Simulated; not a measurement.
# PrBPd3, a composed functional: a self-consistent calculation at fixed positions

Program: an electronic-structure code (development build), plane waves with its own PAW datasets. The cell is a known structure type with other elements put in, at an estimated volume. It was generated, and needn't be a real material.

## Input

Lengths are in Å, energies in eV and positions fractional. Keys for the starting density, mixing and convergence are left out.

```yaml
crystal:
  lattice:
    - [4.231497, 0.0, 0.0]
    - [0.0, 4.231497, 0.0]
    - [0.0, 0.0, 4.231497]
  atoms:
    - { symbol: Pr, position: [0.0, 0.0, 0.0], spin: 2.0 }
    - { symbol: B, position: [0.5, 0.5, 0.5] }
    - { symbol: Pd, position: [0.0, 0.5, 0.5], spin: 1.0 }
    - { symbol: Pd, position: [0.5, 0.0, 0.5], spin: 1.0 }
    - { symbol: Pd, position: [0.5, 0.5, 0.0], spin: 1.0 }
kpoints:
  mp_grid: { grid: [4, 4, 4], shift: [0, 0, 0] }
magnetization:
  spin_polarized: true
scf:
  occupations: { method: gaussian, width: 0.0351 }
hamiltonian:
  pseudopotentials: { kind: paw }
  xc:
    exchange: pbe
    correlation: pbe
    exx: { coeff: 0.472, omega: 0.177 }
basis:
  ecutwfc: 420
```

## Result

- Free energy: -28033.1099 eV per cell, -5606.6220 eV per atom (its zero depends on the PAW datasets)
- Energy extrapolated to zero smearing: -28033.1097 eV per cell
- Valence electrons: 70
- k-points at the start of the run: 10
- Spin: collinear
- Total spin moment of the cell: about 3.6 μB

Electrons near each atom are the smooth valence density's integral over a sphere (radii in Å: Pr 1.40, B 1.15, Pd 1.40). The spheres may overlap, only waves up to 11 Å⁻¹ are summed, and the values aren't ionic charges. The spin moments are the program's own, from other spheres that don't overlap.

| Atom | Electrons | Spin moment, μB |
|---|---|---|
| Pr 1 | 10.39 | 2.07 |
| B 2 | 3.18 | 0.25 |
| Pd 3 | 17.69 | 0.23 |
| Pd 4 | 17.69 | 0.23 |
| Pd 5 | 17.69 | 0.23 |

Long-wave Fourier components of the smooth valence density, as its integral over the cell times exp(-iG·r), in electrons:

| h k l | d, Å | Re | Im |
|---|---|---|---|
| 0 0 1 | 4.231 | -8.28 | 0.00 |
| 0 1 0 | 4.231 | -8.28 | 0.00 |
| 1 0 0 | 4.231 | -8.28 | 0.00 |
| 0 1 1 | 2.992 | -4.88 | 0.00 |
| 0 1 -1 | 2.992 | -4.86 | 0.00 |
| 1 0 1 | 2.992 | -4.89 | 0.00 |
| 1 0 -1 | 2.992 | -4.89 | 0.00 |
| 1 1 0 | 2.992 | -4.89 | 0.00 |
| 1 -1 0 | 2.992 | -4.89 | 0.00 |
| 1 1 1 | 2.443 | 31.9 | 0.00 |
| 1 1 -1 | 2.443 | 31.9 | 0.00 |
| 1 -1 1 | 2.443 | 31.9 | 0.00 |
| 1 -1 -1 | 2.443 | 31.9 | 0.00 |
| 0 0 2 | 2.116 | 27.4 | 0.00 |

This state isn't known to be the ground state. An open f shell has many self-consistent states, and a run often ends in a higher one.
